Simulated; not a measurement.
# Ca2IP, PBEsol: a self-consistent calculation at fixed positions

Program: an electronic-structure code (development build), plane waves with its own PAW datasets. The cell is strained, with displaced atoms. It was generated, and needn't be a real material.

## Input

Lengths are in Å, energies in eV and positions fractional. Keys for the starting density, mixing and convergence are left out.

```yaml
crystal:
  lattice:
    - [4.15287, 0.05594, 0.021608]
    - [-2.02799, 3.632689, -0.064345]
    - [-2.023204, 1.086149, 7.373677]
  atoms:
    - { symbol: Ca, position: [0.183142, 0.753805, 0.686818] }
    - { symbol: Ca, position: [0.791023, 0.238174, 0.303944] }
    - { symbol: I, position: [0.016703, 0.030272, 0.982657] }
    - { symbol: P, position: [0.370646, 0.439758, 0.52008] }
kpoints:
  mp_grid: { grid: [5, 5, 3], shift: [0.0, 0.0, 0.0] }
magnetization:
  spin_polarized: false
scf:
  occupations: { method: cold, width: 0.0178 }
  lower_state_search: "off"
hamiltonian:
  pseudopotentials: { kind: paw }
  xc: pbesol
basis:
  ecutwfc: 420
```

## Result

- Free energy: -11764.6527 eV per cell, -2941.1632 eV per atom (its zero depends on the PAW datasets)
- Energy extrapolated to zero smearing: -11764.6527 eV per cell
- Valence electrons: 42
- k-points at the start of the run: 38
- Spin: not polarised

Electrons near each atom are the smooth valence density's integral over a sphere (radii in Å: Ca 1.40, I 1.40, P 1.39). The spheres may overlap, only waves up to 11 Å⁻¹ are summed, and the values aren't ionic charges.

| Atom | Electrons |
|---|---|
| Ca 1 | 8.61 |
| Ca 2 | 8.53 |
| I 3 | 15.15 |
| P 4 | 4.65 |

Long-wave Fourier components of the smooth valence density, as the integral over the cell of the density times exp(-iG·r), in electrons:

| h k l | d, Å | Re | Im |
|---|---|---|---|
| 0 0 1 | 7.400 | 4.54 | 2.09 |
| 0 0 2 | 3.700 | 4.64 | 1.31 |
| 0 1 0 | 3.627 | 9.64 | -3.21 |
| 1 0 0 | 3.602 | 14.1 | -2.91 |
| 1 -1 -1 | 3.512 | 9.04 | -1.67 |
| 1 0 -1 | 3.475 | 0.06 | -1.03 |
| 0 1 1 | 3.445 | 1.81 | -0.95 |
| 1 -1 0 | 3.422 | 1.93 | 1.35 |
| 0 1 -1 | 3.096 | 22.3 | -2.09 |
| 1 0 1 | 3.044 | 20.2 | 2.32 |
| 1 -1 -2 | 2.971 | 21.8 | -0.14 |
| 1 0 -2 | 2.828 | 12.5 | -4.34 |
| 1 -1 1 | 2.815 | 15.2 | 1.96 |
| 0 1 2 | 2.784 | 14.7 | 0.59 |

This state isn't known to be the ground state.
